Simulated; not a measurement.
# Ir2Ga8Li2, a composed functional: a self-consistent calculation at fixed positions

Program: an electronic-structure code (development build), plane waves with its own PAW datasets. The cell is a known structure type with other elements put in, then strained and with its atoms displaced. It was generated, and needn't be a real material.

## Input

Lengths are in Å, energies in eV and positions fractional. Keys for the starting density, mixing and convergence are left out.

```yaml
crystal:
  lattice:
    - [0.08771, 5.809157, 0.049472]
    - [5.925507, 0.08771, -0.022913]
    - [3.02631, 2.905896, -5.036426]
  atoms:
    - { symbol: Ir, position: [0.255748, 0.253946, 0.49664] }
    - { symbol: Ir, position: [0.76165, 0.744068, 0.498809] }
    - { symbol: Ga, position: [0.71528, 0.525769, 0.24767] }
    - { symbol: Ga, position: [0.514036, 0.029325, 0.273696] }
    - { symbol: Ga, position: [0.023041, 0.215941, 0.280321] }
    - { symbol: Ga, position: [0.207741, 0.707615, 0.276646] }
    - { symbol: Ga, position: [0.803604, 0.288327, 0.72929] }
    - { symbol: Ga, position: [0.975536, 0.797817, 0.747164] }
    - { symbol: Ga, position: [0.457945, 0.989991, 0.729796] }
    - { symbol: Ga, position: [0.270107, 0.459517, 0.748783] }
    - { symbol: Li, position: [0.007149, 0.004315, 0.994787] }
    - { symbol: Li, position: [0.500093, 0.498556, 0.003144] }
kpoints:
  mp_grid: { grid: [4, 4, 4], shift: [0.0, 0.0, 0.0] }
magnetization:
  spin_polarized: false
scf:
  occupations: { method: methfessel_paxton, width: 0.1822 }
  lower_state_search: "off"
hamiltonian:
  pseudopotentials: { kind: paw }
  xc: { exchange: r2scan, correlation: pbe }
basis:
  ecutwfc: 500
```

## Result

- Free energy: -54623.4842 eV per cell, -4551.9570 eV per atom (its zero depends on the PAW datasets)
- Energy extrapolated to zero smearing: -54623.4836 eV per cell
- Valence electrons: 144
- k-points at the start of the run: 36
- Spin: not polarised

Electrons near each atom are the smooth valence density's integral over a sphere (radii in Å: Ir 1.40, Ga 1.40, Li 1.40). The spheres may overlap, only waves up to 11 Å⁻¹ are summed, and the values aren't ionic charges.

| Atom | Electrons |
|---|---|
| Ir 1 | 16.67 |
| Ir 2 | 16.37 |
| Ga 3 | 12.29 |
| Ga 4 | 12.31 |
| Ga 5 | 12.35 |
| Ga 6 | 12.38 |
| Ga 7 | 12.33 |
| Ga 8 | 12.31 |
| Ga 9 | 12.34 |
| Ga 10 | 12.21 |
| Li 11 | 3.54 |
| Li 12 | 3.46 |

Long-wave Fourier components of the smooth valence density, as its integral over the cell times exp(-iG·r), in electrons:

| h k l | d, Å | Re | Im |
|---|---|---|---|
| 0 1 1 | 5.128 | -0.23 | 3.47 |
| 0 1 0 | 5.091 | -0.51 | -2.75 |
| 1 0 0 | 5.071 | 3.53 | -2.37 |
| 0 0 1 | 5.049 | -31.7 | -0.09 |
| 1 0 1 | 4.997 | 0.51 | 3.49 |
| 1 1 1 | 4.210 | 5.62 | -0.74 |
| 1 -1 0 | 4.086 | 4.31 | -3.32 |
| 1 1 0 | 3.244 | -18.3 | -0.09 |
| 1 1 2 | 3.223 | -17.6 | 1.22 |
| 1 -1 -1 | 3.204 | -12.4 | -0.92 |
| 1 -1 1 | 3.149 | -12.7 | 0.53 |
| 0 2 1 | 2.962 | -3.72 | 1.85 |
| 0 1 2 | 2.937 | -0.90 | 2.92 |
| 1 0 -1 | 2.934 | -1.68 | -1.03 |

This state isn't known to be the ground state.
